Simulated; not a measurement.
# NaF, PBE: a self-consistent calculation at fixed positions

Program: an electronic-structure code (development build), plane waves with its own PAW datasets. The cell is a known structure type with other elements put in, at an estimated volume. It was generated, and needn't be a real material.

## Input

Lengths are in Å, energies in eV and positions fractional. Keys for the starting density, mixing and convergence are left out.

```yaml
crystal:
  lattice:
    - [0.0, 2.57953, 2.57953]
    - [2.57953, 0.0, 2.57953]
    - [2.57953, 2.57953, 0.0]
  atoms:
    - { symbol: Na, position: [0.0, 0.0, 0.0] }
    - { symbol: F, position: [0.5, 0.5, 0.5] }
kpoints:
  mp_grid: { grid: [6, 6, 6], shift: [0.0, 0.0, 0.0] }
magnetization:
  spin_polarized: false
scf:
  occupations: { method: fermi_dirac }
  lower_state_search: "off"
hamiltonian:
  pseudopotentials: { kind: paw }
  xc: pbe
basis:
  ecutwfc: 420
```

## Result

- Free energy: -2297.2069 eV per cell, -1148.6035 eV per atom (its zero depends on the PAW datasets)
- Energy extrapolated to zero smearing: -2297.2069 eV per cell
- Valence electrons: 16
- k-points at the start of the run: 16
- Spin: not polarised

Electrons near each atom are the smooth valence density's integral over a sphere (radii in Å: Na 1.40, F 0.96). The spheres may overlap, only waves up to 11 Å⁻¹ are summed, and the values aren't ionic charges.

| Atom | Electrons |
|---|---|
| Na 1 | 8.18 |
| F 2 | 6.66 |

Long-wave Fourier components of the smooth valence density, as its integral over the cell times exp(-iG·r), in electrons:

| h k l | d, Å | Re | Im |
|---|---|---|---|
| 0 0 1 | 2.979 | 1.09 | 0.00 |
| 0 1 0 | 2.979 | 1.09 | 0.00 |
| 1 0 0 | 2.979 | 1.09 | 0.00 |
| 1 1 1 | 2.979 | 1.09 | 0.00 |
| 0 1 1 | 2.579 | 11.3 | 0.00 |
| 1 0 1 | 2.579 | 11.3 | 0.00 |
| 1 1 0 | 2.579 | 11.3 | 0.00 |
| 0 1 -1 | 1.824 | 8.47 | 0.00 |
| 1 0 -1 | 1.824 | 8.47 | 0.00 |
| 1 1 2 | 1.824 | 8.47 | 0.00 |
| 1 2 1 | 1.824 | 8.47 | 0.00 |
| 1 -1 0 | 1.824 | 8.47 | 0.00 |
| 2 1 1 | 1.824 | 8.47 | 0.00 |
| 0 1 2 | 1.556 | 1.41 | 0.00 |

This state isn't known to be the ground state.
